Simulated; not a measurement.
# O8Mo2Cu2, a composed functional: a self-consistent calculation at fixed positions

Program: an electronic-structure code (development build), plane waves with its own PAW datasets. The cell matches entry 1535336 of the Crystallography Open Database, at 1.046 times its volume per atom.

## Input

Lengths are in Å, energies in eV and positions fractional. Keys for the starting density, mixing and convergence are left out.

```yaml
crystal:
  lattice:
    - [4.80761163, 0.0, 0.0]
    - [-0.22027359, 4.940129, 0.0]
    - [-0.93267625, 0.06582224, 5.87770766]
  atoms:
    - { symbol: O, position: [0.7872, 0.5738, 0.3783] }
    - { symbol: O, position: [0.2128, 0.4262, 0.6217] }
    - { symbol: Mo, position: [0.03598, 0.25649, 0.32487] }
    - { symbol: Mo, position: [0.96402, 0.74351, 0.67513] }
    - { symbol: O, position: [0.2202, 0.953, 0.4055] }
    - { symbol: O, position: [0.7798, 0.047, 0.5945] }
    - { symbol: Cu, position: [0.48962, 0.24404, 0.84441] }
    - { symbol: Cu, position: [0.51038, 0.75596, 0.15559] }
    - { symbol: O, position: [0.2496, 0.4282, 0.1465] }
    - { symbol: O, position: [0.7504, 0.5718, 0.8535] }
    - { symbol: O, position: [0.7348, 0.1009, 0.1212] }
    - { symbol: O, position: [0.2652, 0.8991, 0.8788] }
kpoints:
  mp_grid: { grid: [4, 4, 3], shift: [0.0, 0.0, 0.5] }
magnetization:
  spin_polarized: false
scf:
  occupations: { method: fermi_dirac }
  lower_state_search: "off"
hamiltonian:
  pseudopotentials: { kind: paw }
  xc: { exchange: r2scan, correlation: pbesol }
basis:
  ecutwfc: 500
```

## Result

- Free energy: -27779.3915 eV per cell, -2314.9493 eV per atom (its zero depends on the PAW datasets)
- Energy extrapolated to zero smearing: -27779.3201 eV per cell
- Valence electrons: 114
- k-points at the start of the run: 26
- Spin: not polarised

Electrons near each atom are the smooth valence density's integral over a sphere (radii in Å: O 0.95, Mo 1.40, Cu 1.40). The spheres may overlap, only waves up to 11 Å⁻¹ are summed, and the values aren't ionic charges.

| Atom | Electrons |
|---|---|
| O 1 | 5.76 |
| O 2 | 5.76 |
| Mo 3 | 13.68 |
| Mo 4 | 13.68 |
| O 5 | 5.73 |
| O 6 | 5.73 |
| Cu 7 | 18.68 |
| Cu 8 | 18.68 |
| O 9 | 5.76 |
| O 10 | 5.76 |
| O 11 | 5.75 |
| O 12 | 5.75 |

Long-wave Fourier components of the smooth valence density, as the integral over the cell of the density times exp(-iG·r), in electrons:

| h k l | d, Å | Re | Im |
|---|---|---|---|
| 0 0 1 | 5.878 | 6.56 | 0.00 |
| 0 1 0 | 4.940 | 0.07 | 0.00 |
| 1 0 0 | 4.744 | -9.58 | 0.00 |
| 1 0 -1 | 4.010 | -28.2 | 0.00 |
| 0 1 1 | 3.803 | 7.02 | 0.00 |
| 0 1 -1 | 3.761 | -7.18 | 0.00 |
| 1 -1 0 | 3.496 | 2.97 | 0.00 |
| 1 0 1 | 3.439 | -29.6 | 0.00 |
| 1 1 0 | 3.352 | -8.46 | 0.00 |
| 1 -1 -1 | 3.182 | -41.8 | 0.00 |
| 1 1 -1 | 3.049 | 36.2 | 0.00 |
| 0 0 2 | 2.939 | -17.6 | 0.00 |
| 1 -1 1 | 2.855 | 32.3 | 0.00 |
| 1 1 1 | 2.791 | -30.8 | 0.00 |

This state isn't known to be the ground state.
